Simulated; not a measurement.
# Li2NAlO6, a composed functional: a self-consistent calculation at fixed positions

Program: an electronic-structure code (development build), plane waves with its own PAW datasets. The cell is a crystal's, with a point defect. It was generated, and needn't be a real material.

## Input

Lengths are in Å, energies in eV and positions fractional. Keys for the starting density, mixing and convergence are left out.

```yaml
crystal:
  lattice:
    - [1.974016, -4.432294, -0.003047]
    - [-0.004459, 2.6517, -4.041684]
    - [5.92977, -0.011017, -0.000664]
  atoms:
    - { symbol: Li, position: [0.004519, 0.976778, 0.018047] }
    - { symbol: Li, position: [0.991988, 0.503983, 0.521268] }
    - { symbol: "N", position: [0.488799, 0.762639, 0.729097] }
    - { symbol: Al, position: [0.485009, 0.255655, 0.222726] }
    - { symbol: O, position: [0.993805, 0.734164, 0.737274] }
    - { symbol: O, position: [0.518794, 0.217198, 0.735102] }
    - { symbol: O, position: [0.030336, 0.268617, 0.75416] }
    - { symbol: O, position: [0.01996, 0.242486, 0.256854] }
    - { symbol: O, position: [0.525227, 0.780862, 0.225155] }
    - { symbol: O, position: [0.01158, 0.760811, 0.244686] }
kpoints:
  mp_grid: { grid: [5, 5, 4], shift: [0.0, 0.0, 0.5] }
magnetization:
  spin_polarized: false
scf:
  occupations: { method: fermi_dirac }
  lower_state_search: "off"
hamiltonian:
  pseudopotentials: { kind: paw }
  xc: { exchange: { slater: 0.67, rpw86: 0.33 }, correlation: pbe }
basis:
  ecutwfc: 420
```

## Result

- Free energy: -4607.0522 eV per cell, -460.7052 eV per atom (its zero depends on the PAW datasets)
- Energy extrapolated to zero smearing: -4606.8861 eV per cell
- Valence electrons: 50
- k-points at the start of the run: 50
- Spin: not polarised

Electrons near each atom are the smooth valence density's integral over a sphere (radii in Å: Li 1.40, N 1.02, Al 1.40, O 0.95). The spheres may overlap, only waves up to 11 Å⁻¹ are summed, and the values aren't ionic charges.

| Atom | Electrons |
|---|---|
| Li 1 | 4.97 |
| Li 2 | 5.04 |
| N 3 | 3.91 |
| Al 4 | 1.40 |
| O 5 | 5.25 |
| O 6 | 5.24 |
| O 7 | 5.21 |
| O 8 | 5.32 |
| O 9 | 5.31 |
| O 10 | 5.34 |

Long-wave Fourier components of the smooth valence density, as its integral over the cell times exp(-iG·r), in electrons:

| h k l | d, Å | Re | Im |
|---|---|---|---|
| 0 0 1 | 5.231 | -0.29 | 2.75 |
| 1 0 1 | 4.055 | -0.24 | -3.15 |
| 1 -1 0 | 4.053 | -1.30 | 2.56 |
| 0 1 0 | 4.043 | 1.76 | 3.38 |
| 1 0 0 | 3.704 | 9.76 | -0.66 |
| 1 -1 1 | 3.699 | 9.56 | -2.74 |
| 0 1 1 | 3.690 | 9.56 | -1.08 |
| 1 -1 -1 | 2.866 | -1.01 | 3.30 |
| 1 0 2 | 2.865 | -1.48 | 2.23 |
| 0 1 -1 | 2.863 | -1.25 | 2.29 |
| 0 0 2 | 2.615 | -21.8 | -3.85 |
| 1 0 -1 | 2.515 | -0.20 | 2.39 |
| 1 -1 2 | 2.513 | 0.56 | -2.24 |
| 0 1 2 | 2.510 | 1.21 | -2.23 |

This state isn't known to be the ground state.
